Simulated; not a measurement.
# Bi, a composed functional: a self-consistent calculation at fixed positions

Program: an electronic-structure code (development build), plane waves with its own PAW datasets. The cell is a known structure type with other elements put in, then strained and with its atoms displaced. It was generated, and needn't be a real material.

## Input

Lengths are in Å, energies in eV and positions fractional. Keys for the starting density, mixing and convergence are left out.

```yaml
crystal:
  lattice:
    - [1.845899, 1.065038, 2.391729]
    - [-1.839553, 1.068955, 2.385064]
    - [0.006565, -2.143335, 2.392578]
  atoms:
    - { symbol: Bi, position: [0.887482, 0.120228, 0.041062] }
kpoints:
  mp_grid: { grid: [4, 4, 4], shift: [0, 0, 0] }
magnetization:
  spin_polarized: false
scf:
  occupations: { method: fermi_dirac }
hamiltonian:
  pseudopotentials: { kind: paw }
  xc: { preset: r2scan0, exx: 0.194 }
basis:
  ecutwfc: 500
```

## Result

The hybrid ran on the mesh above. Its free energy and density were then corrected to a 6×6×6 mesh, by adding the change that an r2SCAN run showed between the two meshes.

- Free energy: -12408.6903 eV per cell, -12408.6903 eV per atom (its zero depends on the PAW datasets)
- Valence electrons: 15
- k-points at the start of the run: 36
- Spin: not polarised

Electrons near each atom are the smooth valence density's integral over a sphere (radii in Å: Bi 1.40). The spheres may overlap, only waves up to 11 Å⁻¹ are summed, and the values aren't ionic charges.

| Atom | Electrons |
|---|---|
| Bi 1 | 12.84 |

Long-wave Fourier components of the smooth valence density, as its integral over the cell times exp(-iG·r), in electrons:

| h k l | d, Å | Re | Im |
|---|---|---|---|
| 0 0 1 | 2.933 | 7.42 | -1.96 |
| 1 0 0 | 2.919 | 5.81 | 4.97 |
| 0 1 0 | 2.917 | 5.56 | -5.23 |
| 1 0 1 | 2.392 | 5.31 | 2.56 |
| 1 1 1 | 2.390 | 5.59 | -1.77 |
| 1 1 0 | 2.388 | 5.87 | -0.28 |
| 0 1 1 | 2.382 | 3.10 | -4.97 |
| 0 1 -1 | 1.853 | 3.29 | -1.79 |
| 1 0 -1 | 1.849 | 2.14 | 3.09 |
| 1 -1 0 | 1.843 | 0.40 | 3.71 |
| 1 1 2 | 1.567 | 2.12 | -1.34 |
| 1 1 -1 | 1.565 | 2.43 | 0.52 |
| 2 1 1 | 1.564 | 2.30 | 0.97 |
| 1 -1 1 | 1.563 | 0.89 | 2.31 |

This state isn't known to be the ground state.
